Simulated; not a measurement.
# SrZrO3, PBE: a self-consistent calculation at fixed positions

Program: an electronic-structure code (development build), plane waves with its own PAW datasets. The cell is disordered. It was generated, and needn't be a real material.

## Input

Lengths are in Å, energies in eV and positions fractional. Keys for the starting density, mixing and convergence are left out.

```yaml
crystal:
  lattice:
    - [3.603441, -0.30743, 0.065671]
    - [-0.758985, 4.698903, -0.052121]
    - [-0.146032, -1.236903, 4.631065]
  atoms:
    - { symbol: Sr, position: [0.923986, 0.076606, 0.668965] }
    - { symbol: Zr, position: [0.74207, 0.629127, 0.057148] }
    - { symbol: O, position: [0.139355, 0.574487, 0.502347] }
    - { symbol: O, position: [0.343072, 0.892321, 0.313401] }
    - { symbol: O, position: [0.546465, 0.383387, 0.456919] }
kpoints:
  mp_grid: { grid: [5, 4, 4], shift: [0.0, 0.0, 0.5] }
magnetization:
  spin_polarized: false
scf:
  occupations: { method: fermi_dirac }
  lower_state_search: "off"
hamiltonian:
  pseudopotentials: { kind: paw }
  xc: pbe
basis:
  ecutwfc: 420
```

## Result

- Free energy: -9424.7228 eV per cell, -1884.9446 eV per atom (its zero depends on the PAW datasets)
- Energy extrapolated to zero smearing: -9424.6295 eV per cell
- Valence electrons: 40
- k-points at the start of the run: 40
- Spin: not polarised

Electrons near each atom are the smooth valence density's integral over a sphere (radii in Å: Sr 1.40, Zr 1.40, O 0.95). The spheres may overlap, only waves up to 11 Å⁻¹ are summed, and the values aren't ionic charges.

| Atom | Electrons |
|---|---|
| Sr 1 | 8.21 |
| Zr 2 | 9.86 |
| O 3 | 5.40 |
| O 4 | 5.54 |
| O 5 | 5.41 |

Long-wave Fourier components of the smooth valence density, as the integral over the cell of the density times exp(-iG·r), in electrons:

| h k l | d, Å | Re | Im |
|---|---|---|---|
| 0 0 1 | 4.622 | -7.93 | -3.37 |
| 0 1 0 | 4.451 | -4.25 | 4.99 |
| 0 1 -1 | 3.742 | -6.94 | 2.45 |
| 1 0 0 | 3.503 | 0.33 | 3.02 |
| 1 -1 0 | 3.162 | 1.29 | -3.54 |
| 1 0 -1 | 2.873 | 2.64 | 0.79 |
| 0 1 1 | 2.850 | 4.91 | 6.80 |
| 1 -1 1 | 2.794 | -0.49 | 1.07 |
| 1 0 1 | 2.717 | -2.59 | 13.8 |
| 1 1 0 | 2.470 | 3.26 | -1.85 |
| 1 -1 -1 | 2.458 | 10.7 | -5.34 |
| 1 1 -1 | 2.372 | -2.70 | -9.28 |
| 0 1 -2 | 2.319 | -11.4 | 0.84 |
| 0 0 2 | 2.311 | 5.45 | -1.39 |

This state isn't known to be the ground state.
